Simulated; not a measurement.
# Ca6Au6, r2SCAN: a self-consistent calculation at fixed positions

Program: an electronic-structure code (development build), plane waves with its own PAW datasets. The cell is a slab in vacuum. It was generated, and needn't be a real material.

## Input

Lengths are in Å, energies in eV and positions fractional. Keys for the starting density, mixing and convergence are left out.

```yaml
crystal:
  lattice:
    - [4.112225, 0.0, 0.0]
    - [2.057805, 3.563184, 0.0]
    - [0.0, 0.0, 35.4802684]
  atoms:
    - { symbol: Ca, position: [0.053556, 0.090171, 0.23956978] }
    - { symbol: Ca, position: [0.409634, 0.424676, 0.33440309] }
    - { symbol: Ca, position: [0.680107, 0.768231, 0.42653108] }
    - { symbol: Ca, position: [0.087597, 0.070096, 0.52444363] }
    - { symbol: Ca, position: [0.445245, 0.374793, 0.61626378] }
    - { symbol: Ca, position: [0.716652, 0.758613, 0.71337244] }
    - { symbol: Au, position: [0.75386, 0.763561, 0.28765063] }
    - { symbol: Au, position: [0.057476, 0.071799, 0.38155958] }
    - { symbol: Au, position: [0.440241, 0.425586, 0.47340483] }
    - { symbol: Au, position: [0.628045, 0.798984, 0.56554537] }
    - { symbol: Au, position: [0.978742, 0.106263, 0.66250596] }
    - { symbol: Au, position: [0.347757, 0.452522, 0.76043022] }
kpoints:
  mp_grid: { grid: [5, 5, 1], shift: [0.0, 0.0, 0.0] }
magnetization:
  spin_polarized: false
scf:
  occupations: { method: fermi_dirac }
  lower_state_search: "off"
hamiltonian:
  pseudopotentials: { kind: paw }
  xc: r2scan
efield:
  axis: 3
  dipole_correction: true
  amplitude: -0.24
basis:
  ecutwfc: 500
```

## Result

- Free energy: -89916.4723 eV per cell, -7493.0394 eV per atom (its zero depends on the PAW datasets)
- Energy extrapolated to zero smearing: -89916.3608 eV per cell
- Valence electrons: 174
- k-points at the start of the run: 13
- Spin: not polarised

Electrons near each atom are the smooth valence density's integral over a sphere (radii in Å: Ca 1.40, Au 1.40). The spheres may overlap, only waves up to 11 Å⁻¹ are summed, and the values aren't ionic charges.

| Atom | Electrons |
|---|---|
| Ca 1 | 8.38 |
| Ca 2 | 8.53 |
| Ca 3 | 8.58 |
| Ca 4 | 8.67 |
| Ca 5 | 8.61 |
| Ca 6 | 8.49 |
| Au 7 | 17.95 |
| Au 8 | 17.97 |
| Au 9 | 17.93 |
| Au 10 | 18.02 |
| Au 11 | 17.96 |
| Au 12 | 17.82 |

Long-wave Fourier components of the smooth valence density, as its integral over the cell times exp(-iG·r), in electrons:

| h k l | d, Å | Re | Im |
|---|---|---|---|
| 0 0 1 | 35.480 | -95.8 | 3.18 |
| 0 0 2 | 17.740 | -18.7 | 3.47 |
| 0 0 3 | 11.827 | 24.8 | -4.22 |
| 0 0 4 | 8.870 | 17.9 | -5.24 |
| 0 0 5 | 7.096 | -8.29 | 4.09 |
| 0 0 6 | 5.913 | -16.0 | 5.79 |
| 0 0 7 | 5.069 | 1.35 | 1.10 |
| 0 0 8 | 4.435 | 10.5 | -14.8 |
| 0 0 9 | 3.942 | 8.09 | 0.18 |
| 0 1 0 | 3.563 | 4.91 | 1.21 |
| 1 1 0 | 3.562 | 9.52 | -0.18 |
| 1 0 0 | 3.561 | -7.49 | 5.27 |
| 0 0 10 | 3.548 | -15.7 | 31.8 |
| 0 1 1 | 3.545 | 0.88 | -12.3 |

This state isn't known to be the ground state.
